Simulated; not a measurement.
# Cl8Si4F4, a composed functional: a self-consistent calculation at fixed positions

Program: an electronic-structure code (development build), plane waves with its own PAW datasets. The cell is a known structure type with other elements put in, at an estimated volume. It was generated, and needn't be a real material.

## Input

Lengths are in Å, energies in eV and positions fractional. Keys for the starting density, mixing and convergence are left out.

```yaml
crystal:
  lattice:
    - [6.065228, 0.0, 0.0]
    - [2.441361, 7.828696, 0.0]
    - [1.267969, 1.489773, 8.034743]
  atoms:
    - { symbol: Cl, position: [0.43066, 0.71593, 0.10029] }
    - { symbol: Cl, position: [0.56934, 0.28407, 0.89971] }
    - { symbol: Cl, position: [0.87425, 0.87701, 0.2133] }
    - { symbol: Cl, position: [0.12575, 0.12299, 0.7867] }
    - { symbol: Si, position: [0.10898, 0.68544, 0.10997] }
    - { symbol: Si, position: [0.89102, 0.31456, 0.89003] }
    - { symbol: Cl, position: [0.28644, 0.11746, 0.32896] }
    - { symbol: Cl, position: [0.71356, 0.88254, 0.67104] }
    - { symbol: Cl, position: [0.74308, 0.33492, 0.42029] }
    - { symbol: Cl, position: [0.25692, 0.66508, 0.57971] }
    - { symbol: Si, position: [0.02172, 0.32315, 0.24929] }
    - { symbol: Si, position: [0.97828, 0.67685, 0.75071] }
    - { symbol: F, position: [0.1017, 0.499, 0.2232] }
    - { symbol: F, position: [0.8983, 0.501, 0.7768] }
    - { symbol: F, position: [0.0475, 0.6963, 0.9248] }
    - { symbol: F, position: [0.9525, 0.3037, 0.0752] }
kpoints:
  mp_grid: { grid: [3, 3, 3], shift: [0.5, 0.5, 0.5] }
magnetization:
  spin_polarized: false
scf:
  occupations: { method: fermi_dirac }
  lower_state_search: "off"
hamiltonian:
  pseudopotentials: { kind: paw }
  xc: { exchange: { b88: 0.14, rpbe: 0.86 }, correlation: lyp }
basis:
  ecutwfc: 420
```

## Result

- Free energy: -14480.8144 eV per cell, -905.0509 eV per atom (its zero depends on the PAW datasets)
- Energy extrapolated to zero smearing: -14480.6955 eV per cell
- Valence electrons: 100
- k-points at the start of the run: 14
- Spin: not polarised

Electrons near each atom are the smooth valence density's integral over a sphere (radii in Å: Cl 1.28, Si 1.40, F 0.96). The spheres may overlap, only waves up to 11 Å⁻¹ are summed, and the values aren't ionic charges.

| Atom | Electrons |
|---|---|
| Cl 1 | 6.34 |
| Cl 2 | 6.34 |
| Cl 3 | 6.33 |
| Cl 4 | 6.33 |
| Si 5 | 6.12 |
| Si 6 | 6.12 |
| Cl 7 | 6.32 |
| Cl 8 | 6.32 |
| Cl 9 | 6.33 |
| Cl 10 | 6.33 |
| Si 11 | 6.12 |
| Si 12 | 6.12 |
| F 13 | 6.96 |
| F 14 | 6.96 |
| F 15 | 6.97 |
| F 16 | 6.97 |

Long-wave Fourier components of the smooth valence density, as its integral over the cell times exp(-iG·r), in electrons:

| h k l | d, Å | Re | Im |
|---|---|---|---|
| 0 0 1 | 8.035 | 15.0 | 0.00 |
| 0 1 0 | 7.697 | -13.6 | 0.00 |
| 0 1 1 | 6.146 | -11.0 | 0.00 |
| 1 0 0 | 5.764 | 26.3 | 0.00 |
| 1 1 0 | 5.374 | -4.51 | 0.00 |
| 0 1 -1 | 5.112 | -2.18 | 0.00 |
| 1 1 1 | 4.993 | -1.82 | 0.00 |
| 1 0 1 | 4.910 | 2.89 | 0.00 |
| 1 0 -1 | 4.486 | 17.2 | 0.00 |
| 1 -1 0 | 4.106 | -16.8 | 0.00 |
| 1 1 -1 | 4.079 | 1.17 | 0.00 |
| 0 0 2 | 4.017 | -12.9 | 0.00 |
| 0 1 2 | 3.862 | 14.8 | 0.00 |
| 0 2 0 | 3.849 | -13.5 | 0.00 |

This state isn't known to be the ground state.
